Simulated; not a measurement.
# Mo2As4, PBE: a self-consistent calculation at fixed positions

Program: an electronic-structure code (development build), plane waves with its own PAW datasets. The cell is strained, with displaced atoms. It was generated, and needn't be a real material.

## Input

Lengths are in Å, energies in eV and positions fractional. Keys for the starting density, mixing and convergence are left out.

```yaml
crystal:
  lattice:
    - [-0.118342, 3.491062, 0.151625]
    - [4.542481, -1.908108, -0.18456]
    - [-0.640059, 1.463347, -6.921189]
  atoms:
    - { symbol: Mo, position: [0.934573, 0.437136, 0.678698] }
    - { symbol: Mo, position: [0.197332, 0.611009, 0.291199] }
    - { symbol: As, position: [0.079169, 0.311694, 0.974435] }
    - { symbol: As, position: [0.916992, 0.750266, 0.052811] }
    - { symbol: As, position: [0.622843, 0.772303, 0.598625] }
    - { symbol: As, position: [0.410618, 0.183502, 0.398735] }
kpoints:
  mp_grid: { grid: [6, 4, 3], shift: [0.0, 0.5, 0.5] }
magnetization:
  spin_polarized: false
scf:
  occupations: { method: fermi_dirac }
  lower_state_search: "off"
hamiltonian:
  pseudopotentials: { kind: paw }
  xc: pbe
basis:
  ecutwfc: 420
```

## Result

- Free energy: -29336.1234 eV per cell, -4889.3539 eV per atom (its zero depends on the PAW datasets)
- Energy extrapolated to zero smearing: -29336.0812 eV per cell
- Valence electrons: 88
- k-points at the start of the run: 36
- Spin: not polarised

Electrons near each atom are the smooth valence density's integral over a sphere (radii in Å: Mo 1.40, As 1.40). The spheres may overlap, only waves up to 11 Å⁻¹ are summed, and the values aren't ionic charges.

| Atom | Electrons |
|---|---|
| Mo 1 | 12.84 |
| Mo 2 | 12.83 |
| As 3 | 14.22 |
| As 4 | 14.27 |
| As 5 | 14.39 |
| As 6 | 14.11 |

Long-wave Fourier components of the smooth valence density, as its integral over the cell times exp(-iG·r), in electrons:

| h k l | d, Å | Re | Im |
|---|---|---|---|
| 0 0 1 | 6.990 | -4.23 | -3.27 |
| 0 1 0 | 4.467 | -15.6 | 4.59 |
| 0 1 -1 | 3.877 | -5.41 | 2.99 |
| 0 1 1 | 3.661 | -1.98 | -3.72 |
| 0 0 2 | 3.495 | 12.5 | -5.79 |
| 1 -1 0 | 3.278 | -1.45 | 3.67 |
| 1 -1 1 | 3.194 | -6.21 | 2.69 |
| 1 0 0 | 3.149 | 12.0 | -2.58 |
| 1 0 1 | 3.017 | 11.3 | 2.57 |
| 0 1 -2 | 2.841 | -14.7 | -6.53 |
| 1 -1 -1 | 2.784 | 15.1 | 1.40 |
| 1 0 -1 | 2.744 | 37.9 | -3.92 |
| 0 1 2 | 2.672 | 27.6 | 1.12 |
| 1 -1 2 | 2.636 | 21.9 | -4.76 |

This state isn't known to be the ground state.
